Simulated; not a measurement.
# FONa5SNi, HSE06: a self-consistent calculation at fixed positions

Program: an electronic-structure code (development build), plane waves with its own PAW datasets. The cell is a crystal's, with a point defect. It was generated, and needn't be a real material.

## Input

Lengths are in Å, energies in eV and positions fractional. Keys for the starting density, mixing and convergence are left out.

```yaml
crystal:
  lattice:
    - [4.572688, 0.091698, 0.072325]
    - [0.091698, 4.614222, 0.029952]
    - [0.128511, 0.05322, 8.533186]
  atoms:
    - { symbol: F, position: [0.016936, 0.993793, 0.207941] }
    - { symbol: O, position: [0.003041, 0.994679, 0.771263] }
    - { symbol: Na, position: [0.032956, 0.515129, 0.254201] }
    - { symbol: Na, position: [0.489798, 0.992606, 0.259405] }
    - { symbol: Na, position: [0.986158, 0.515658, 0.760413] }
    - { symbol: Na, position: [0.557261, 0.013879, 0.740504] }
    - { symbol: S, position: [0.517866, 0.486986, 0.486441] }
    - { symbol: Na, position: [0.00871, 0.031687, 0.47493] }
    - { symbol: Ni, position: [0.013567, 0.037454, 0.989809] }
kpoints:
  mp_grid: { grid: [3, 3, 1], shift: [0, 0, 0] }
magnetization:
  spin_polarized: false
scf:
  occupations: { method: fermi_dirac }
hamiltonian:
  pseudopotentials: { kind: paw }
  xc: hse06
total_charge: 1
basis:
  ecutwfc: 420
```

## Result

The hybrid ran on the mesh above. Its free energy and density were then corrected to a 4×4×2 mesh, by adding the change that a PBE run showed between the two meshes.

- Free energy: -15556.5254 eV per cell, -1728.5028 eV per atom (its zero depends on the PAW datasets)
- Valence electrons: 81
- k-points at the start of the run: 5
- Spin: not polarised

Electrons near each atom are the smooth valence density's integral over a sphere (radii in Å: F 0.96, O 0.95, Na 1.40, S 1.32, Ni 1.38). The spheres may overlap, only waves up to 11 Å⁻¹ are summed, and the values aren't ionic charges.

| Atom | Electrons |
|---|---|
| F 1 | 6.77 |
| O 2 | 5.63 |
| Na 3 | 8.27 |
| Na 4 | 8.29 |
| Na 5 | 8.32 |
| Na 6 | 8.42 |
| S 7 | 5.16 |
| Na 8 | 8.25 |
| Ni 9 | 17.62 |

Long-wave Fourier components of the smooth valence density, as its integral over the cell times exp(-iG·r), in electrons:

| h k l | d, Å | Re | Im |
|---|---|---|---|
| 0 0 1 | 8.530 | 5.00 | -1.32 |
| 0 1 0 | 4.611 | 30.3 | -3.97 |
| 1 0 0 | 4.568 | 31.0 | -0.74 |
| 0 0 2 | 4.265 | -13.9 | 4.75 |
| 1 0 1 | 4.079 | 9.69 | -1.42 |
| 0 1 1 | 4.077 | 13.8 | -2.06 |
| 0 1 -1 | 4.037 | 11.8 | -1.17 |
| 1 0 -1 | 3.977 | 20.8 | -1.70 |
| 1 1 0 | 3.312 | 7.25 | -2.24 |
| 1 -1 0 | 3.183 | 6.82 | 2.64 |
| 1 0 2 | 3.166 | 7.81 | 1.23 |
| 0 1 2 | 3.150 | 8.08 | -5.70 |
| 1 1 1 | 3.119 | 4.21 | -3.76 |
| 0 1 -2 | 3.113 | 6.73 | -6.50 |

This state isn't known to be the ground state.
